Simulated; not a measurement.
# Si2Al2Sr3, a composed functional: a self-consistent calculation at fixed positions

Program: an electronic-structure code (development build), plane waves with its own PAW datasets. The cell is strained, with displaced atoms. It was generated, and needn't be a real material.

## Input

Lengths are in Å, energies in eV and positions fractional. Keys for the starting density, mixing and convergence are left out.

```yaml
crystal:
  lattice:
    - [-0.015901, 0.005721, 4.687912]
    - [4.141793, -0.026972, -0.013413]
    - [2.01592, 9.86772, -2.339405]
  atoms:
    - { symbol: Si, position: [0.287821, 0.646152, 0.716701] }
    - { symbol: Si, position: [0.667312, 0.387436, 0.258337] }
    - { symbol: Al, position: [0.408314, 0.113218, 0.862361] }
    - { symbol: Al, position: [0.550634, 0.956298, 0.1065] }
    - { symbol: Sr, position: [0.899942, 0.526004, 0.003765] }
    - { symbol: Sr, position: [0.185612, 0.861902, 0.360611] }
    - { symbol: Sr, position: [0.792574, 0.253461, 0.579017] }
kpoints:
  mp_grid: { grid: [4, 5, 2], shift: [0.0, 0.0, 0.0] }
magnetization:
  spin_polarized: false
scf:
  occupations: { method: fermi_dirac }
  lower_state_search: "off"
hamiltonian:
  pseudopotentials: { kind: paw }
  xc: { exchange: { pbe: 0.72, rpw86: 0.28 }, correlation: pbe }
basis:
  ecutwfc: 420
```

## Result

- Free energy: -13025.0602 eV per cell, -1860.7229 eV per atom (its zero depends on the PAW datasets)
- Energy extrapolated to zero smearing: -13025.0074 eV per cell
- Valence electrons: 44
- k-points at the start of the run: 22
- Spin: not polarised

Electrons near each atom are the smooth valence density's integral over a sphere (radii in Å: Si 1.40, Al 1.40, Sr 1.40). The spheres may overlap, only waves up to 11 Å⁻¹ are summed, and the values aren't ionic charges.

| Atom | Electrons |
|---|---|
| Si 1 | 3.20 |
| Si 2 | 3.28 |
| Al 3 | 2.17 |
| Al 4 | 2.22 |
| Sr 5 | 8.12 |
| Sr 6 | 8.06 |
| Sr 7 | 8.05 |

Long-wave Fourier components of the smooth valence density, as its integral over the cell times exp(-iG·r), in electrons:

| h k l | d, Å | Re | Im |
|---|---|---|---|
| 0 0 1 | 9.883 | -1.85 | -2.58 |
| 0 0 2 | 4.942 | 4.70 | -0.10 |
| 1 0 0 | 4.564 | 5.49 | 3.75 |
| 1 0 -1 | 4.559 | 2.86 | 3.25 |
| 0 1 0 | 4.064 | -3.00 | -0.65 |
| 0 1 1 | 4.043 | -2.19 | 0.20 |
| 1 0 1 | 3.824 | -1.99 | 1.49 |
| 1 0 -2 | 3.816 | -3.78 | 6.87 |
| 0 1 -1 | 3.527 | -10.0 | 5.01 |
| 0 1 2 | 3.486 | -10.8 | 1.08 |
| 0 0 3 | 3.295 | 9.60 | 2.20 |
| 1 -1 -1 | 3.114 | 7.25 | -1.11 |
| 1 1 0 | 3.094 | 5.96 | -4.69 |
| 1 0 2 | 3.026 | 12.8 | 6.71 |

This state isn't known to be the ground state.
